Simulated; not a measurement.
# Si2As2Sm2, PBE: a self-consistent calculation at fixed positions

Program: an electronic-structure code (development build), plane waves with its own PAW datasets. The cell is a known structure type with other elements put in, then strained and with its atoms displaced. It was generated, and needn't be a real material.

## Input

Lengths are in Å, energies in eV and positions fractional. Keys for the starting density, mixing and convergence are left out.

```yaml
crystal:
  lattice:
    - [3.759617, 0.01624, 0.022043]
    - [0.01624, 3.663123, 0.008654]
    - [0.049498, 0.019432, 8.339305]
  atoms:
    - { symbol: Si, position: [0.986975, 0.007379, 0.002007] }
    - { symbol: Si, position: [0.501685, 0.468894, 0.989064] }
    - { symbol: As, position: [0.481545, 0.991807, 0.597841] }
    - { symbol: As, position: [0.026612, 0.532022, 0.388826] }
    - { symbol: Sm, position: [0.517888, 0.010229, 0.243157] }
    - { symbol: Sm, position: [0.996492, 0.476791, 0.740607] }
kpoints:
  mp_grid: { grid: [5, 5, 2], shift: [0.0, 0.0, 0.0] }
magnetization:
  spin_polarized: false
scf:
  occupations: { method: fermi_dirac }
  lower_state_search: "off"
hamiltonian:
  pseudopotentials: { kind: paw }
  xc: pbe
basis:
  ecutwfc: 420
```

## Result

- Free energy: -27466.2473 eV per cell, -4577.7079 eV per atom (its zero depends on the PAW datasets)
- Energy extrapolated to zero smearing: -27465.6095 eV per cell
- Valence electrons: 70
- k-points at the start of the run: 26
- Spin: not polarised

Electrons near each atom are the smooth valence density's integral over a sphere (radii in Å: Si 1.40, As 1.40, Sm 1.40). The spheres may overlap, only waves up to 11 Å⁻¹ are summed, and the values aren't ionic charges.

| Atom | Electrons |
|---|---|
| Si 1 | 3.53 |
| Si 2 | 3.52 |
| As 3 | 14.09 |
| As 4 | 14.08 |
| Sm 5 | 14.00 |
| Sm 6 | 13.97 |

Long-wave Fourier components of the smooth valence density, as its integral over the cell times exp(-iG·r), in electrons:

| h k l | d, Å | Re | Im |
|---|---|---|---|
| 0 0 1 | 8.339 | -15.7 | -0.76 |
| 0 0 2 | 4.169 | -12.3 | -1.57 |
| 1 0 0 | 3.759 | -0.04 | -1.66 |
| 0 1 0 | 3.663 | 0.34 | 0.24 |
| 1 0 1 | 3.442 | 0.06 | 8.77 |
| 1 0 -1 | 3.412 | -0.83 | -3.46 |
| 0 1 1 | 3.359 | 2.18 | -8.58 |
| 0 1 -1 | 3.348 | -1.57 | 3.70 |
| 1 0 2 | 2.808 | -0.94 | 16.4 |
| 0 0 3 | 2.780 | 9.27 | 1.10 |
| 1 0 -2 | 2.776 | -2.19 | -19.3 |
| 0 1 2 | 2.758 | -0.09 | -16.1 |
| 0 1 -2 | 2.746 | 3.07 | 19.8 |
| 1 1 0 | 2.635 | -30.9 | 2.01 |

This state isn't known to be the ground state.
